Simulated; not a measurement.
# LaB6, r2SCAN0: a self-consistent calculation at fixed positions

Program: an electronic-structure code (development build), plane waves with its own PAW datasets. The cell is a known structure type with other elements put in, at an estimated volume. It was generated, and needn't be a real material.

## Input

Lengths are in Å, energies in eV and positions fractional. Keys for the starting density, mixing and convergence are left out.

```yaml
crystal:
  lattice:
    - [4.223944, 0.0, 0.0]
    - [0.0, 4.223944, 0.0]
    - [0.0, 0.0, 4.223944]
  atoms:
    - { symbol: La, position: [0.0, 0.0, 0.0] }
    - { symbol: B, position: [0.5, 0.5, 0.207] }
    - { symbol: B, position: [0.5, 0.5, 0.793] }
    - { symbol: B, position: [0.207, 0.5, 0.5] }
    - { symbol: B, position: [0.793, 0.5, 0.5] }
    - { symbol: B, position: [0.5, 0.207, 0.5] }
    - { symbol: B, position: [0.5, 0.793, 0.5] }
kpoints:
  mp_grid: { grid: [3, 3, 3], shift: [0, 0, 0] }
magnetization:
  spin_polarized: false
scf:
  occupations: { method: fermi_dirac, width: 0.0338 }
hamiltonian:
  pseudopotentials: { kind: paw }
  xc: r2scan0
basis:
  ecutwfc: 500
```

## Result

The hybrid ran on the mesh above. Its free energy and density were then corrected to a 4×4×4 mesh, by adding the change that an r2SCAN run showed between the two meshes.

- Free energy: -7207.8039 eV per cell, -1029.6863 eV per atom (its zero depends on the PAW datasets)
- Valence electrons: 29
- k-points at the start of the run: 4
- Spin: not polarised

Electrons near each atom are the smooth valence density's integral over a sphere (radii in Å: La 1.40, B 1.15). The spheres may overlap, only waves up to 11 Å⁻¹ are summed, and the values aren't ionic charges.

| Atom | Electrons |
|---|---|
| La 1 | 8.07 |
| B 2 | 3.53 |
| B 3 | 3.53 |
| B 4 | 3.53 |
| B 5 | 3.53 |
| B 6 | 3.53 |
| B 7 | 3.53 |

Long-wave Fourier components of the smooth valence density, as its integral over the cell times exp(-iG·r), in electrons:

| h k l | d, Å | Re | Im |
|---|---|---|---|
| 0 0 1 | 4.224 | -0.96 | 0.00 |
| 0 1 0 | 4.224 | -0.96 | 0.00 |
| 1 0 0 | 4.224 | -0.96 | 0.00 |
| 0 1 1 | 2.987 | 5.16 | 0.00 |
| 0 1 -1 | 2.987 | 5.16 | 0.00 |
| 1 0 1 | 2.987 | 5.16 | 0.00 |
| 1 0 -1 | 2.987 | 5.16 | 0.00 |
| 1 1 0 | 2.987 | 5.16 | 0.00 |
| 1 -1 0 | 2.987 | 5.16 | 0.00 |
| 1 1 1 | 2.439 | 4.13 | 0.00 |
| 1 1 -1 | 2.439 | 4.13 | 0.00 |
| 1 -1 1 | 2.439 | 4.13 | 0.00 |
| 1 -1 -1 | 2.439 | 4.13 | 0.00 |
| 0 0 2 | 2.112 | 3.14 | 0.00 |

This state isn't known to be the ground state.
